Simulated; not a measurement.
# HgAs2O6, r2SCAN: a self-consistent calculation at fixed positions

Program: an electronic-structure code (development build), plane waves with its own PAW datasets. The cell is strained, with displaced atoms. It was generated, and needn't be a real material.

## Input

Lengths are in Å, energies in eV and positions fractional. Keys for the starting density, mixing and convergence are left out.

```yaml
crystal:
  lattice:
    - [4.980681, 0.045693, -0.102742]
    - [-2.450769, 4.302082, 0.00776]
    - [-0.105604, -0.05176, 5.152841]
  atoms:
    - { symbol: Hg, position: [0.009288, 0.972762, 0.992469] }
    - { symbol: As, position: [0.353797, 0.642569, 0.497692] }
    - { symbol: As, position: [0.699214, 0.281948, 0.522947] }
    - { symbol: O, position: [0.43017, 0.006607, 0.299154] }
    - { symbol: O, position: [0.050966, 0.415609, 0.313494] }
    - { symbol: O, position: [0.600433, 0.572572, 0.286732] }
    - { symbol: O, position: [0.007116, 0.624265, 0.714392] }
    - { symbol: O, position: [0.638544, 0.998162, 0.689719] }
    - { symbol: O, position: [0.437807, 0.432539, 0.696733] }
kpoints:
  mp_grid: { grid: [4, 4, 4], shift: [0.5, 0.5, 0.5] }
magnetization:
  spin_polarized: false
scf:
  occupations: { method: fermi_dirac }
  lower_state_search: "off"
hamiltonian:
  pseudopotentials: { kind: paw }
  xc: r2scan
basis:
  ecutwfc: 500
```

## Result

- Free energy: -26959.6658 eV per cell, -2995.5184 eV per atom (its zero depends on the PAW datasets)
- Energy extrapolated to zero smearing: -26959.6656 eV per cell
- Valence electrons: 86
- k-points at the start of the run: 32
- Spin: not polarised

Electrons near each atom are the smooth valence density's integral over a sphere (radii in Å: Hg 1.40, As 1.40, O 0.95). The spheres may overlap, only waves up to 11 Å⁻¹ are summed, and the values aren't ionic charges.

| Atom | Electrons |
|---|---|
| Hg 1 | 18.23 |
| As 2 | 16.80 |
| As 3 | 16.46 |
| O 4 | 5.79 |
| O 5 | 5.90 |
| O 6 | 5.70 |
| O 7 | 5.70 |
| O 8 | 6.06 |
| O 9 | 5.88 |

Long-wave Fourier components of the smooth valence density, as the integral over the cell of the density times exp(-iG·r), in electrons:

| h k l | d, Å | Re | Im |
|---|---|---|---|
| 0 0 1 | 5.149 | -18.2 | 2.32 |
| 1 0 0 | 4.347 | -2.34 | 1.89 |
| 0 1 0 | 4.324 | -1.75 | 1.40 |
| 1 -1 0 | 4.281 | -2.65 | 2.92 |
| 1 0 -1 | 3.399 | 28.7 | -4.07 |
| 0 1 -1 | 3.344 | 23.6 | 3.78 |
| 1 -1 -1 | 3.334 | 25.0 | -9.07 |
| 0 1 1 | 3.280 | 22.7 | 5.41 |
| 1 -1 1 | 3.251 | 27.1 | -9.00 |
| 1 0 1 | 3.249 | 21.0 | -0.82 |
| 0 0 2 | 2.574 | 8.98 | -1.20 |
| 1 1 0 | 2.514 | 19.5 | 5.42 |
| 2 -1 0 | 2.489 | 15.2 | -10.4 |
| 1 -2 0 | 2.475 | 10.9 | -12.3 |

This state isn't known to be the ground state.
